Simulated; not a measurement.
# H4K2N2, a composed functional: a self-consistent calculation at fixed positions

Program: an electronic-structure code (development build), plane waves with its own PAW datasets. The cell is disordered. It was generated, and needn't be a real material.

## Input

Lengths are in Å, energies in eV and positions fractional. Keys for the starting density, mixing and convergence are left out.

```yaml
crystal:
  lattice:
    - [4.904126, -0.051105, 0.195633]
    - [0.388865, 4.196134, -0.085496]
    - [0.128334, -0.550848, 5.555835]
  atoms:
    - { symbol: H, position: [0.054294, 0.265453, 0.540665] }
    - { symbol: H, position: [0.734719, 0.987298, 0.911183] }
    - { symbol: H, position: [0.610266, 0.099727, 0.707566] }
    - { symbol: H, position: [0.38386, 0.148246, 0.402936] }
    - { symbol: K, position: [0.235748, 0.917016, 0.956927] }
    - { symbol: K, position: [0.730022, 0.49804, 0.270429] }
    - { symbol: "N", position: [0.658158, 0.4718, 0.772297] }
    - { symbol: "N", position: [0.904389, 0.953378, 0.590817] }
kpoints:
  mp_grid: { grid: [4, 4, 3], shift: [0.0, 0.0, 0.0] }
magnetization:
  spin_polarized: false
scf:
  occupations: { method: tetrahedron }
  lower_state_search: "off"
hamiltonian:
  pseudopotentials: { kind: paw }
  xc: { exchange: r2scan, correlation: pbesol }
basis:
  ecutwfc: 500
```

## Result

- Free energy: -3917.4544 eV per cell, -489.6818 eV per atom (its zero depends on the PAW datasets)
- Valence electrons: 32
- k-points at the start of the run: 26
- Spin: not polarised

Electrons near each atom are the smooth valence density's integral over a sphere (radii in Å: H 0.66, K 1.40, N 1.02). The spheres may overlap, only waves up to 11 Å⁻¹ are summed, and the values aren't ionic charges.

| Atom | Electrons |
|---|---|
| H 1 | 0.47 |
| H 2 | 0.50 |
| H 3 | 0.52 |
| H 4 | 0.55 |
| K 5 | 7.88 |
| K 6 | 7.89 |
| N 7 | 4.34 |
| N 8 | 4.37 |

Long-wave Fourier components of the smooth valence density, as its integral over the cell times exp(-iG·r), in electrons:

| h k l | d, Å | Re | Im |
|---|---|---|---|
| 0 0 1 | 5.532 | 1.71 | 2.65 |
| 1 0 0 | 4.879 | 0.25 | 6.64 |
| 0 1 0 | 4.170 | 0.80 | 1.71 |
| 1 0 1 | 3.801 | -0.40 | -6.09 |
| 0 1 -1 | 3.544 | 2.80 | -2.71 |
| 1 0 -1 | 3.532 | -4.29 | -6.97 |
| 1 1 0 | 3.319 | 7.32 | -8.96 |
| 0 1 1 | 3.150 | 1.23 | 8.06 |
| 1 -1 0 | 3.039 | 2.82 | -11.6 |
| 1 1 -1 | 2.907 | 5.47 | -8.55 |
| 1 -1 1 | 2.829 | -6.43 | -3.03 |
| 1 1 1 | 2.789 | -1.38 | -1.36 |
| 0 0 2 | 2.766 | -1.59 | 2.39 |
| 1 -1 -1 | 2.523 | -2.25 | -5.10 |

This state isn't known to be the ground state.
